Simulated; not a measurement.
# AlNi, r2SCAN: a self-consistent calculation at fixed positions

Program: an electronic-structure code (development build), plane waves with its own PAW datasets. The cell matches entry 9008802 of the Crystallography Open Database, at 1.047 times its volume per atom.

## Input

Lengths are in Å, energies in eV and positions fractional. Keys for the starting density, mixing and convergence are left out.

```yaml
crystal:
  lattice:
    - [2.92549, 0.0, 0.0]
    - [0.0, 2.92549, 0.0]
    - [0.0, 0.0, 2.92549]
  atoms:
    - { symbol: Al, position: [0.0, 0.0, 0.0] }
    - { symbol: Ni, position: [0.5, 0.5, 0.5] }
kpoints:
  mp_grid: { grid: [6, 6, 6], shift: [0.0, 0.0, 0.0] }
magnetization:
  spin_polarized: false
scf:
  occupations: { method: gaussian, width: 0.0102 }
  lower_state_search: "off"
hamiltonian:
  pseudopotentials: { kind: paw }
  xc: r2scan
basis:
  ecutwfc: 500
```

## Result

- Free energy: -6386.9708 eV per cell, -3193.4854 eV per atom (its zero depends on the PAW datasets)
- Energy extrapolated to zero smearing: -6386.9705 eV per cell
- Valence electrons: 21
- k-points at the start of the run: 20
- Spin: not polarised

Electrons near each atom are the smooth valence density's integral over a sphere (radii in Å: Al 1.40, Ni 1.38). The spheres may overlap, only waves up to 11 Å⁻¹ are summed, and the values aren't ionic charges.

| Atom | Electrons |
|---|---|
| Al 1 | 2.54 |
| Ni 2 | 17.94 |

Long-wave Fourier components of the smooth valence density, as its integral over the cell times exp(-iG·r), in electrons:

| h k l | d, Å | Re | Im |
|---|---|---|---|
| 0 0 1 | 2.925 | -13.1 | 0.00 |
| 0 1 0 | 2.925 | -13.1 | 0.00 |
| 1 0 0 | 2.925 | -13.1 | 0.00 |
| 0 1 1 | 2.069 | 10.6 | 0.00 |
| 0 1 -1 | 2.069 | 10.6 | 0.00 |
| 1 0 1 | 2.069 | 10.6 | 0.00 |
| 1 0 -1 | 2.069 | 10.6 | 0.00 |
| 1 1 0 | 2.069 | 10.6 | 0.00 |
| 1 -1 0 | 2.069 | 10.6 | 0.00 |
| 1 1 1 | 1.689 | -9.12 | 0.00 |
| 1 1 -1 | 1.689 | -9.12 | 0.00 |
| 1 -1 1 | 1.689 | -9.12 | 0.00 |
| 1 -1 -1 | 1.689 | -9.12 | 0.00 |
| 0 0 2 | 1.463 | 7.50 | 0.00 |

This state isn't known to be the ground state.
